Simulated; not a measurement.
# ONH, PBE: a self-consistent calculation at fixed positions

Program: an electronic-structure code (development build), plane waves with its own PAW datasets. The system is an isolated atom, molecule or cluster in a periodic box.

## Input

Lengths are in Å, energies in eV and positions fractional. Keys for the starting density, mixing and convergence are left out.

```yaml
crystal:
  lattice:
    - [10.093766, 0.0, 0.0]
    - [0.0, 9.743841, 0.0]
    - [0.0, 0.0, 10.5219]
  atoms:
    - { symbol: O, position: [0.564893195, 0.530018088, 0.445058606], spin: 1.0 }
    - { symbol: "N", position: [0.458014199, 0.553329325, 0.518431282], spin: 1.0 }
    - { symbol: H, position: [0.435106805, 0.446670675, 0.554941394] }
kpoints:
  mp_grid: { grid: [1, 1, 1], shift: [0.0, 0.0, 0.0] }
magnetization:
  spin_polarized: true
scf:
  occupations: { method: gaussian, width: 0.0102 }
hamiltonian:
  pseudopotentials: { kind: paw }
  xc: pbe
basis:
  ecutwfc: 420
```

## Result

- Free energy: -963.3495 eV per cell, -321.1165 eV per atom (its zero depends on the PAW datasets)
- Energy extrapolated to zero smearing: -963.3495 eV per cell
- Valence electrons: 12
- k-points at the start of the run: 1
- Spin: collinear, with every site's spin moment under 0.01 μB

Electrons near each atom are the smooth valence density's integral over a sphere (radii in Å: O 0.95, N 1.02, H 0.66). The spheres may overlap, only waves up to 11 Å⁻¹ are summed, and the values aren't ionic charges.

| Atom | Electrons |
|---|---|
| O 1 | 5.62 |
| N 2 | 5.02 |
| H 3 | 0.79 |

Long-wave Fourier components of the smooth valence density, as its integral over the cell times exp(-iG·r), in electrons:

| h k l | d, Å | Re | Im |
|---|---|---|---|
| 0 0 1 | 10.522 | -11.2 | -1.19 |
| 1 0 0 | 10.094 | -10.8 | 0.77 |
| 0 1 0 | 9.744 | -11.1 | 2.48 |
| 1 0 1 | 7.284 | 11.1 | 0.39 |
| 1 0 -1 | 7.284 | 9.03 | -1.68 |
| 0 1 1 | 7.149 | 10.6 | -1.17 |
| 0 1 -1 | 7.149 | 10.0 | -3.49 |
| 1 1 0 | 7.010 | 9.90 | -3.06 |
| 1 -1 0 | 7.010 | 10.1 | 1.45 |
| 1 1 1 | 5.834 | -10.4 | 1.96 |
| 1 1 -1 | 5.834 | -8.04 | 3.65 |
| 1 -1 1 | 5.834 | -10.1 | -2.61 |
| 1 -1 -1 | 5.834 | -8.61 | -0.26 |
| 0 0 2 | 5.261 | 8.95 | 2.01 |

This state isn't known to be the ground state.
